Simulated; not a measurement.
# ICOF, B3LYP: a self-consistent calculation at fixed positions

Program: an electronic-structure code (development build), plane waves with its own PAW datasets. The system is an isolated atom, molecule or cluster in a periodic box.

## Input

Lengths are in Å, energies in eV and positions fractional. Keys for the starting density, mixing and convergence are left out.

```yaml
crystal:
  lattice:
    - [15.066479, 0.0, 0.0]
    - [0.0, 15.066479, 0.0]
    - [0.0, 0.0, 15.066479]
  atoms:
    - { symbol: I, position: [0.5, 0.5, 0.5], spin: 1.0 }
    - { symbol: C, position: [0.5, 0.5, 0.644847139] }
    - { symbol: O, position: [0.5, 0.5, 0.721175526] }
    - { symbol: F, position: [0.5, 0.5, 0.379665858] }
kpoints:
  mp_grid: { grid: [1, 1, 1], shift: [0, 0, 0] }
magnetization:
  spin_polarized: true
scf:
  occupations: { method: gaussian, width: 0.0955 }
hamiltonian:
  pseudopotentials: { kind: paw }
  xc: b3lyp
basis:
  ecutwfc: 420
total_charge: 1
```

## Result

- Free energy: -9148.6884 eV per cell, -2287.1721 eV per atom (its zero depends on the PAW datasets)
- Energy extrapolated to zero smearing: -9148.6884 eV per cell
- Valence electrons: 33
- k-points at the start of the run: 1
- Spin: collinear
- Total spin moment of the cell: about 1.0 μB

Electrons near each atom are the smooth valence density's integral over a sphere (radii in Å: I 1.40, C 1.06, O 0.95, F 0.96). The spheres may overlap, only waves up to 11 Å⁻¹ are summed, and the values aren't ionic charges. The spin moments are the program's own, from other spheres that don't overlap.

| Atom | Electrons | Spin moment, μB |
|---|---|---|
| I 1 | 15.20 | 0.13 |
| C 2 | 4.74 | -0.01 |
| O 3 | 5.90 | 0.02 |
| F 4 | 6.74 | 0.17 |

Long-wave Fourier components of the smooth valence density, as its integral over the cell times exp(-iG·r), in electrons:

| h k l | d, Å | Re | Im |
|---|---|---|---|
| 0 0 1 | 15.066 | -24.3 | 3.85 |
| 0 1 0 | 15.066 | -32.4 | 0.00 |
| 1 0 0 | 15.066 | -32.4 | 0.00 |
| 0 1 1 | 10.654 | 23.8 | -3.76 |
| 0 1 -1 | 10.654 | 23.8 | 3.76 |
| 1 0 1 | 10.654 | 23.8 | -3.76 |
| 1 0 -1 | 10.654 | 23.8 | 3.76 |
| 1 1 0 | 10.654 | 31.8 | 0.00 |
| 1 -1 0 | 10.654 | 31.8 | 0.00 |
| 1 1 1 | 8.699 | -23.4 | 3.68 |
| 1 1 -1 | 8.699 | -23.4 | -3.68 |
| 1 -1 1 | 8.699 | -23.3 | 3.67 |
| 1 -1 -1 | 8.699 | -23.3 | -3.67 |
| 0 0 2 | 7.533 | 9.17 | 1.42 |

This state isn't known to be the ground state.
